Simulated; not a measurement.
# SiNC2H9, r2SCAN: a self-consistent calculation at fixed positions

Program: an electronic-structure code (development build), plane waves with its own PAW datasets. The system is an isolated atom, molecule or cluster in a periodic box.

## Input

Lengths are in Å, energies in eV and positions fractional. Keys for the starting density, mixing and convergence are left out.

```yaml
crystal:
  lattice:
    - [12.503546, 0.0, 0.0]
    - [0.0, 14.259229, 0.0]
    - [0.0, 0.0, 14.66247]
  atoms:
    - { symbol: Si, position: [0.481469846, 0.525224082, 0.407725128] }
    - { symbol: "N", position: [0.415375983, 0.508654428, 0.515487198] }
    - { symbol: C, position: [0.443641146, 0.412460487, 0.544825722] }
    - { symbol: C, position: [0.469856575, 0.568766176, 0.583385842] }
    - { symbol: H, position: [0.44010984, 0.612516326, 0.368984814] }
    - { symbol: H, position: [0.590892815, 0.530645679, 0.418272844] }
    - { symbol: H, position: [0.458004292, 0.452422067, 0.348869641] }
    - { symbol: H, position: [0.409107185, 0.399781662, 0.614974885] }
    - { symbol: H, position: [0.416852226, 0.358735433, 0.500490285] }
    - { symbol: H, position: [0.530248012, 0.403293761, 0.551982868] }
    - { symbol: H, position: [0.553385759, 0.558267756, 0.586115879] }
    - { symbol: H, position: [0.454929421, 0.641264567, 0.562126392] }
    - { symbol: H, position: [0.432749465, 0.55561216, 0.651130359] }
kpoints:
  mp_grid: { grid: [1, 1, 1], shift: [0.0, 0.0, 0.0] }
magnetization:
  spin_polarized: false
scf:
  occupations: { method: fixed }
  lower_state_search: "off"
hamiltonian:
  pseudopotentials: { kind: paw }
  xc: r2scan
basis:
  ecutwfc: 500
```

## Result

- Free energy: -1671.5750 eV per cell, -128.5827 eV per atom (its zero depends on the PAW datasets)
- Valence electrons: 26
- k-points at the start of the run: 1
- Spin: not polarised

Electrons near each atom are the smooth valence density's integral over a sphere (radii in Å: Si 1.40, N 1.02, C 1.06, H 0.66). The spheres may overlap, only waves up to 11 Å⁻¹ are summed, and the values aren't ionic charges.

| Atom | Electrons |
|---|---|
| Si 1 | 4.54 |
| N 2 | 5.37 |
| C 3 | 4.68 |
| C 4 | 4.70 |
| H 5 | 0.75 |
| H 6 | 0.80 |
| H 7 | 0.80 |
| H 8 | 0.84 |
| H 9 | 0.93 |
| H 10 | 0.89 |
| H 11 | 0.94 |
| H 12 | 0.88 |
| H 13 | 0.86 |

Long-wave Fourier components of the smooth valence density, as its integral over the cell times exp(-iG·r), in electrons:

| h k l | d, Å | Re | Im |
|---|---|---|---|
| 0 0 1 | 14.662 | -22.3 | 2.05 |
| 0 1 0 | 14.259 | -22.8 | 0.57 |
| 1 0 0 | 12.504 | -23.3 | -6.32 |
| 0 1 1 | 10.222 | 19.8 | -1.73 |
| 0 1 -1 | 10.222 | 19.4 | 1.45 |
| 1 0 1 | 9.514 | 21.0 | 3.69 |
| 1 0 -1 | 9.514 | 18.9 | 7.41 |
| 1 1 0 | 9.401 | 20.0 | 4.85 |
| 1 -1 0 | 9.401 | 20.9 | 6.11 |
| 1 1 1 | 7.914 | -18.0 | -3.34 |
| 1 1 -1 | 7.914 | -16.0 | -5.90 |
| 1 -1 1 | 7.914 | -18.8 | -3.45 |
| 1 -1 -1 | 7.914 | -17.1 | -6.66 |
| 0 0 2 | 7.331 | 13.5 | -4.25 |

This state isn't known to be the ground state.
